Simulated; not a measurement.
# Br2Sm2Bi4O8, PBE: a self-consistent calculation at fixed positions

Program: an electronic-structure code (development build), plane waves with its own PAW datasets. The cell is a slab in vacuum. It was generated, and needn't be a real material.

## Input

Lengths are in Å, energies in eV and positions fractional. Keys for the starting density, mixing and convergence are left out.

```yaml
crystal:
  lattice:
    - [9.355185, 0.0, 0.0]
    - [0.051044, -3.968883, 0.0]
    - [0.0, 0.0, 15.26777]
  atoms:
    - { symbol: Br, position: [0.473758, 0.004732, 0.199053] }
    - { symbol: Br, position: [0.486642, 0.035764, 0.4568] }
    - { symbol: Sm, position: [0.991651, 0.972026, 0.202969] }
    - { symbol: Sm, position: [0.003071, 0.045165, 0.447246] }
    - { symbol: Bi, position: [0.72067, 0.517277, 0.071696] }
    - { symbol: Bi, position: [0.712513, 0.560197, 0.321217] }
    - { symbol: Bi, position: [0.293826, 0.534707, 0.061455] }
    - { symbol: Bi, position: [0.251283, 0.518215, 0.342076] }
    - { symbol: O, position: [0.82664, 0.980791, 0.068125] }
    - { symbol: O, position: [0.822059, 0.010184, 0.313686] }
    - { symbol: O, position: [0.822359, 0.484628, 0.195745] }
    - { symbol: O, position: [0.83464, 0.537343, 0.467377] }
    - { symbol: O, position: [0.14603, 0.044786, 0.063817] }
    - { symbol: O, position: [0.148263, 0.068054, 0.334607] }
    - { symbol: O, position: [0.162413, 0.512029, 0.19295] }
    - { symbol: O, position: [0.148527, 0.548031, 0.455977] }
kpoints:
  mp_grid: { grid: [2, 5, 1], shift: [0.0, 0.0, 0.0] }
magnetization:
  spin_polarized: false
scf:
  occupations: { method: fermi_dirac }
  lower_state_search: "off"
hamiltonian:
  pseudopotentials: { kind: paw }
  xc: pbe
basis:
  ecutwfc: 420
```

## Result

- Free energy: -76175.8665 eV per cell, -4760.9917 eV per atom (its zero depends on the PAW datasets)
- Energy extrapolated to zero smearing: -76175.1098 eV per cell
- Valence electrons: 154
- k-points at the start of the run: 6
- Spin: not polarised

Electrons near each atom are the smooth valence density's integral over a sphere (radii in Å: Br 1.40, Sm 1.40, Bi 1.40, O 0.95). The spheres may overlap, only waves up to 11 Å⁻¹ are summed, and the values aren't ionic charges.

| Atom | Electrons |
|---|---|
| Br 1 | 6.01 |
| Br 2 | 5.98 |
| Sm 3 | 13.60 |
| Sm 4 | 13.65 |
| Bi 5 | 12.76 |
| Bi 6 | 12.71 |
| Bi 7 | 12.52 |
| Bi 8 | 12.95 |
| O 9 | 5.60 |
| O 10 | 5.69 |
| O 11 | 5.69 |
| O 12 | 5.44 |
| O 13 | 5.45 |
| O 14 | 5.76 |
| O 15 | 5.56 |
| O 16 | 5.68 |

Long-wave Fourier components of the smooth valence density, as its integral over the cell times exp(-iG·r), in electrons:

| h k l | d, Å | Re | Im |
|---|---|---|---|
| 0 0 1 | 15.268 | -4.37 | -94.5 |
| 1 0 0 | 9.354 | 31.4 | 0.53 |
| 1 0 1 | 7.976 | -8.40 | -17.6 |
| 1 0 -1 | 7.976 | -12.4 | 22.6 |
| 0 0 2 | 7.634 | 6.37 | 1.58 |
| 1 0 2 | 5.914 | 3.96 | -1.93 |
| 1 0 -2 | 5.914 | -5.43 | -7.44 |
| 0 0 3 | 5.089 | 1.63 | -34.9 |
| 2 0 0 | 4.677 | -26.7 | -2.55 |
| 2 0 1 | 4.472 | -20.6 | 21.9 |
| 2 0 -1 | 4.472 | -15.1 | -13.2 |
| 1 0 3 | 4.471 | -19.6 | -6.27 |
| 1 0 -3 | 4.471 | -8.10 | 0.94 |
| 2 0 2 | 3.988 | 5.30 | 0.71 |

This state isn't known to be the ground state.
